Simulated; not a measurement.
# Cu3VSe4, r2SCAN with spin-orbit coupling: a self-consistent calculation at fixed positions

Program: an electronic-structure code (development build), plane waves with its own PAW datasets. The cell is strained, with displaced atoms. It was generated, and needn't be a real material.

## Input

Lengths are in Å, energies in eV and positions fractional. Keys for the starting density, mixing and convergence are left out.

```yaml
crystal:
  lattice:
    - [5.503729, -0.024938, -0.04995]
    - [-0.024938, 5.562744, -0.106574]
    - [-0.04995, -0.106574, 5.739387]
  atoms:
    - { symbol: Cu, position: [0.005525, 0.493151, 0.50291] }
    - { symbol: Cu, position: [0.474411, 0.002488, 0.529869] }
    - { symbol: Cu, position: [0.519971, 0.466768, 0.025194] }
    - { symbol: V, position: [0.508965, 0.519346, 0.549073] }
    - { symbol: Se, position: [0.223471, 0.30297, 0.276953] }
    - { symbol: Se, position: [0.227648, 0.779063, 0.72153] }
    - { symbol: Se, position: [0.765466, 0.680804, 0.246993] }
    - { symbol: Se, position: [0.774163, 0.27188, 0.741122] }
kpoints:
  mp_grid: { grid: [3, 3, 3], shift: [0.5, 0.5, 0.0] }
magnetization:
  noncollinear: true
  spin_orbit: true
scf:
  occupations: { method: fermi_dirac }
hamiltonian:
  pseudopotentials: { kind: paw_fr }
  xc: r2scan
basis:
  ecutwfc: 500
```

## Result

- Free energy: -44706.4404 eV per cell, -5588.3050 eV per atom (its zero depends on the PAW datasets)
- Energy extrapolated to zero smearing: -44706.4313 eV per cell
- Valence electrons: 134
- k-points at the start of the run: 14
- Spin: spinor wavefunctions, with every site's spin moment under 0.01 μB

Electrons near each atom are the smooth valence density's integral over a sphere (radii in Å: Cu 1.40, V 1.40, Se 1.40). The spheres may overlap, only waves up to 11 Å⁻¹ are summed, and the values aren't ionic charges.

| Atom | Electrons |
|---|---|
| Cu 1 | 19.42 |
| Cu 2 | 18.65 |
| Cu 3 | 18.76 |
| V 4 | 12.40 |
| Se 5 | 15.42 |
| Se 6 | 15.30 |
| Se 7 | 15.30 |
| Se 8 | 15.26 |

Long-wave Fourier components of the smooth valence density, as its integral over the cell times exp(-iG·r), in electrons:

| h k l | d, Å | Re | Im |
|---|---|---|---|
| 0 0 1 | 5.736 | -33.5 | 4.15 |
| 0 1 0 | 5.560 | -37.9 | -3.87 |
| 1 0 0 | 5.503 | -20.3 | -0.50 |
| 0 1 -1 | 4.070 | -4.84 | -15.1 |
| 1 0 -1 | 4.007 | -8.50 | 11.3 |
| 1 0 1 | 3.936 | -6.92 | 5.64 |
| 1 -1 0 | 3.930 | -9.57 | -10.4 |
| 0 1 1 | 3.919 | -6.60 | 9.34 |
| 1 1 0 | 3.893 | -5.99 | -9.06 |
| 1 1 -1 | 3.281 | 32.6 | -36.6 |
| 1 -1 1 | 3.263 | 38.9 | -49.0 |
| 1 -1 -1 | 3.221 | 33.8 | 39.9 |
| 1 1 1 | 3.164 | 37.9 | 45.3 |
| 0 0 2 | 2.868 | 6.73 | -16.6 |

This state isn't known to be the ground state.
